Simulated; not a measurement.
# Cr4P4Ca2, PBE: a self-consistent calculation at fixed positions

Program: an electronic-structure code (development build), plane waves with its own PAW datasets. The cell is a known structure type with other elements put in, then strained and with its atoms displaced. It was generated, and needn't be a real material.

## Input

Lengths are in Å, energies in eV and positions fractional. Keys for the starting density, mixing and convergence are left out.

```yaml
crystal:
  lattice:
    - [3.646264, -0.008619, 0.003394]
    - [-1.830596, 3.171219, -0.013233]
    - [0.014503, -0.056921, 15.600797]
  atoms:
    - { symbol: Cr, position: [0.34786, 0.662233, 0.177883] }
    - { symbol: Cr, position: [0.653287, 0.295223, 0.667502] }
    - { symbol: Cr, position: [0.3011, 0.668814, 0.317168] }
    - { symbol: Cr, position: [0.668911, 0.325595, 0.835904] }
    - { symbol: P, position: [0.368708, 0.734647, 0.604133] }
    - { symbol: P, position: [0.656985, 0.34445, 0.108623] }
    - { symbol: P, position: [0.338032, 0.613287, 0.901261] }
    - { symbol: P, position: [0.621284, 0.296428, 0.406881] }
    - { symbol: Ca, position: [0.912942, 0.929172, 0.010355] }
    - { symbol: Ca, position: [0.010137, 0.977681, 0.497576] }
kpoints:
  mp_grid: { grid: [6, 6, 2], shift: [0.0, 0.0, 0.0] }
magnetization:
  spin_polarized: false
scf:
  occupations: { method: fermi_dirac }
  lower_state_search: "off"
hamiltonian:
  pseudopotentials: { kind: paw }
  xc: pbe
basis:
  ecutwfc: 420
```

## Result

- Free energy: -20165.3068 eV per cell, -2016.5307 eV per atom (its zero depends on the PAW datasets)
- Energy extrapolated to zero smearing: -20165.1024 eV per cell
- Valence electrons: 96
- k-points at the start of the run: 40
- Spin: not polarised

Electrons near each atom are the smooth valence density's integral over a sphere (radii in Å: Cr 1.40, P 1.39, Ca 1.40). The spheres may overlap, only waves up to 11 Å⁻¹ are summed, and the values aren't ionic charges.

| Atom | Electrons |
|---|---|
| Cr 1 | 13.57 |
| Cr 2 | 13.49 |
| Cr 3 | 13.27 |
| Cr 4 | 13.35 |
| P 5 | 5.04 |
| P 6 | 4.90 |
| P 7 | 4.88 |
| P 8 | 4.72 |
| Ca 9 | 8.91 |
| Ca 10 | 8.98 |

Long-wave Fourier components of the smooth valence density, as its integral over the cell times exp(-iG·r), in electrons:

| h k l | d, Å | Re | Im |
|---|---|---|---|
| 0 0 1 | 15.601 | 0.44 | -1.91 |
| 0 0 2 | 7.800 | -6.55 | -1.48 |
| 0 0 3 | 5.200 | -1.09 | 4.66 |
| 0 0 4 | 3.900 | -10.7 | 0.14 |
| 0 1 0 | 3.167 | -9.13 | 1.90 |
| 1 -1 0 | 3.166 | -13.5 | -0.33 |
| 1 0 0 | 3.154 | -13.0 | 1.91 |
| 0 0 5 | 3.120 | -2.03 | -8.23 |
| 0 1 -1 | 3.108 | -29.7 | -0.52 |
| 1 -1 1 | 3.106 | 25.9 | 1.84 |
| 1 -1 -1 | 3.100 | -21.2 | 3.78 |
| 0 1 1 | 3.099 | 23.1 | 4.16 |
| 1 0 -1 | 3.092 | 24.3 | 5.40 |
| 1 0 1 | 3.090 | -26.6 | 2.66 |

This state isn't known to be the ground state.
